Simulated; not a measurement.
# Br2SiF6, PBE: a self-consistent calculation at fixed positions

Program: an electronic-structure code (development build), plane waves with its own PAW datasets. The cell is a known structure type with other elements put in, at an estimated volume. It was generated, and needn't be a real material.

## Input

Lengths are in Å, energies in eV and positions fractional. Keys for the starting density, mixing and convergence are left out.

```yaml
crystal:
  lattice:
    - [3.327285, 5.763025, 0.0]
    - [-3.327285, 5.763025, 0.0]
    - [0.0, 0.0, 5.517862]
  atoms:
    - { symbol: Br, position: [0.33333, 0.33334, 0.33] }
    - { symbol: Br, position: [0.66667, 0.66666, 0.67] }
    - { symbol: Si, position: [0.0, 0.0, 0.0] }
    - { symbol: F, position: [0.139, 0.722, 0.799] }
    - { symbol: F, position: [0.139, 0.139, 0.799] }
    - { symbol: F, position: [0.722, 0.139, 0.799] }
    - { symbol: F, position: [0.861, 0.278, 0.201] }
    - { symbol: F, position: [0.278, 0.861, 0.201] }
    - { symbol: F, position: [0.861, 0.861, 0.201] }
kpoints:
  mp_grid: { grid: [3, 3, 3], shift: [0.0, 0.0, 0.5] }
magnetization:
  spin_polarized: false
scf:
  occupations: { method: cold, width: 0.0955 }
  lower_state_search: "off"
hamiltonian:
  pseudopotentials: { kind: paw }
  xc: pbe
basis:
  ecutwfc: 420
```

## Result

- Free energy: -11045.4182 eV per cell, -1227.2687 eV per atom (its zero depends on the PAW datasets)
- Energy extrapolated to zero smearing: -11045.4124 eV per cell
- Valence electrons: 60
- k-points at the start of the run: 7
- Spin: not polarised

Electrons near each atom are the smooth valence density's integral over a sphere (radii in Å: Br 1.40, Si 1.40, F 0.96). The spheres may overlap, only waves up to 11 Å⁻¹ are summed, and the values aren't ionic charges.

| Atom | Electrons |
|---|---|
| Br 1 | 5.46 |
| Br 2 | 5.46 |
| Si 3 | 3.77 |
| F 4 | 6.57 |
| F 5 | 6.57 |
| F 6 | 6.57 |
| F 7 | 6.57 |
| F 8 | 6.57 |
| F 9 | 6.57 |

Long-wave Fourier components of the smooth valence density, as its integral over the cell times exp(-iG·r), in electrons:

| h k l | d, Å | Re | Im |
|---|---|---|---|
| 0 1 0 | 5.763 | 11.8 | 0.00 |
| 1 0 0 | 5.763 | 11.8 | 0.00 |
| 1 1 0 | 5.763 | 11.8 | 0.00 |
| 0 0 1 | 5.518 | 9.31 | 0.00 |
| 0 1 1 | 3.986 | 7.81 | 0.00 |
| 0 1 -1 | 3.986 | 7.02 | 0.00 |
| 1 0 1 | 3.986 | 7.81 | 0.00 |
| 1 0 -1 | 3.986 | 7.02 | 0.00 |
| 1 1 1 | 3.986 | 7.02 | 0.00 |
| 1 1 -1 | 3.986 | 7.81 | 0.00 |
| 1 2 0 | 3.327 | -1.02 | 0.00 |
| 2 1 0 | 3.327 | -1.02 | 0.00 |
| 1 -1 0 | 3.327 | -1.02 | 0.00 |
| 0 2 0 | 2.881 | -15.5 | 0.00 |

This state isn't known to be the ground state.
